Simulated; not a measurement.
# Pr2Zn2I2, r2SCAN: a self-consistent calculation at fixed positions

Program: an electronic-structure code (development build), plane waves with its own PAW datasets. The cell is a known structure type with other elements put in, at an estimated volume. It was generated, and needn't be a real material.

## Input

Lengths are in Å, energies in eV and positions fractional. Keys for the starting density, mixing and convergence are left out.

```yaml
crystal:
  lattice:
    - [4.240917, 0.0, 0.0]
    - [0.0, 4.240917, 0.0]
    - [0.0, 0.0, 9.50937]
  atoms:
    - { symbol: Pr, position: [0.0, 0.5, 0.131] }
    - { symbol: Pr, position: [0.5, 0.0, 0.869] }
    - { symbol: Zn, position: [0.0, 0.0, 0.0] }
    - { symbol: Zn, position: [0.5, 0.5, 0.0] }
    - { symbol: I, position: [0.0, 0.5, 0.672] }
    - { symbol: I, position: [0.5, 0.0, 0.328] }
kpoints:
  mp_grid: { grid: [4, 4, 2], shift: [0.0, 0.0, 0.5] }
magnetization:
  spin_polarized: false
scf:
  occupations: { method: fermi_dirac, width: 0.0425 }
  lower_state_search: standard
hamiltonian:
  pseudopotentials: { kind: paw }
  xc: r2scan
basis:
  ecutwfc: 500
```

## Result

- Free energy: -35600.6030 eV per cell, -5933.4338 eV per atom (its zero depends on the PAW datasets)
- Energy extrapolated to zero smearing: -35600.5661 eV per cell
- Valence electrons: 84
- k-points at the start of the run: 6
- Spin: not polarised

Electrons near each atom are the smooth valence density's integral over a sphere (radii in Å: Pr 1.40, Zn 1.40, I 1.40). The spheres may overlap, only waves up to 11 Å⁻¹ are summed, and the values aren't ionic charges.

| Atom | Electrons |
|---|---|
| Pr 1 | 10.82 |
| Pr 2 | 10.82 |
| Zn 3 | 12.13 |
| Zn 4 | 12.13 |
| I 5 | 15.07 |
| I 6 | 15.07 |

Long-wave Fourier components of the smooth valence density, as its integral over the cell times exp(-iG·r), in electrons:

| h k l | d, Å | Re | Im |
|---|---|---|---|
| 0 0 1 | 9.509 | 23.9 | 0.00 |
| 0 0 2 | 4.755 | 4.51 | 0.00 |
| 0 1 1 | 3.873 | 0.00 | -10.6 |
| 0 1 -1 | 3.873 | 0.00 | 10.6 |
| 1 0 1 | 3.873 | 0.00 | 10.6 |
| 1 0 -1 | 3.873 | 0.00 | -10.6 |
| 0 0 3 | 3.170 | 29.2 | 0.00 |
| 0 1 2 | 3.165 | 0.00 | 29.5 |
| 0 1 -2 | 3.165 | 0.00 | -29.5 |
| 1 0 2 | 3.165 | 0.00 | -29.5 |
| 1 0 -2 | 3.165 | 0.00 | 29.5 |
| 1 1 0 | 2.999 | -14.4 | 0.00 |
| 1 -1 0 | 2.999 | -14.4 | 0.00 |
| 1 1 1 | 2.860 | 18.4 | 0.00 |

This state isn't known to be the ground state.
